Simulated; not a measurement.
# Sn2Ge2O6, Hartree-Fock: a self-consistent calculation at fixed positions

Program: an electronic-structure code (development build), plane waves with its own PAW datasets. The cell is a known structure type with other elements put in, then strained and with its atoms displaced. It was generated, and needn't be a real material.

## Input

Lengths are in Å, energies in eV and positions fractional. Keys for the starting density, mixing and convergence are left out.

```yaml
crystal:
  lattice:
    - [5.406553, -0.050517, -0.087685]
    - [-2.747025, 4.79052, 0.12294]
    - [-2.801346, 1.700639, 5.22708]
  atoms:
    - { symbol: Sn, position: [0.339015, 0.57566, 0.120781] }
    - { symbol: Sn, position: [0.592774, 0.327315, 0.949295] }
    - { symbol: Ge, position: [0.119741, 0.825572, 0.481964] }
    - { symbol: Ge, position: [0.820616, 0.149534, 0.553722] }
    - { symbol: O, position: [0.624245, 0.784182, 0.72446] }
    - { symbol: O, position: [0.212924, 0.015461, 0.743613] }
    - { symbol: O, position: [0.984121, 0.50219, 0.699258] }
    - { symbol: O, position: [0.479439, 0.212318, 0.242844] }
    - { symbol: O, position: [0.804801, 0.974165, 0.267051] }
    - { symbol: O, position: [0.038665, 0.514658, 0.279827] }
kpoints:
  mp_grid: { grid: [3, 3, 2], shift: [0, 0, 0] }
magnetization:
  spin_polarized: false
scf:
  occupations: { method: fermi_dirac }
hamiltonian:
  pseudopotentials: { kind: paw }
  xc: hf
basis:
  ecutwfc: 420
```

## Result

The hybrid ran on the mesh above. Its free energy and density were then corrected to a 4×4×4 mesh, by adding the change that a PBE run showed between the two meshes.

- Free energy: -23787.7401 eV per cell, -2378.7740 eV per atom (its zero depends on the PAW datasets)
- Valence electrons: 92
- k-points at the start of the run: 10
- Spin: not polarised

Electrons near each atom are the smooth valence density's integral over a sphere (radii in Å: Sn 1.40, Ge 1.40, O 0.95). The spheres may overlap, only waves up to 11 Å⁻¹ are summed, and the values aren't ionic charges.

| Atom | Electrons |
|---|---|
| Sn 1 | 12.14 |
| Sn 2 | 12.48 |
| Ge 3 | 13.54 |
| Ge 4 | 13.24 |
| O 5 | 5.81 |
| O 6 | 5.77 |
| O 7 | 5.91 |
| O 8 | 5.95 |
| O 9 | 5.78 |
| O 10 | 5.79 |

Long-wave Fourier components of the smooth valence density, as its integral over the cell times exp(-iG·r), in electrons:

| h k l | d, Å | Re | Im |
|---|---|---|---|
| 0 0 1 | 5.153 | -8.21 | -1.68 |
| 1 -1 -1 | 4.586 | 2.06 | -2.59 |
| 0 1 0 | 4.510 | -0.18 | -2.43 |
| 1 0 0 | 4.452 | 3.17 | 1.73 |
| 0 1 1 | 4.116 | -18.6 | -1.28 |
| 1 0 -1 | 4.014 | -18.7 | -6.03 |
| 1 -1 0 | 3.961 | -11.9 | -1.79 |
| 1 -1 -2 | 3.062 | -23.6 | -8.83 |
| 1 0 1 | 2.959 | -28.3 | -0.94 |
| 0 1 -1 | 2.954 | -17.5 | -11.3 |
| 1 -2 -1 | 2.759 | 22.7 | 0.86 |
| 1 1 0 | 2.717 | 18.0 | 14.8 |
| 2 -1 -1 | 2.702 | 19.9 | 16.7 |
| 0 1 2 | 2.633 | 3.79 | 0.01 |

This state isn't known to be the ground state.
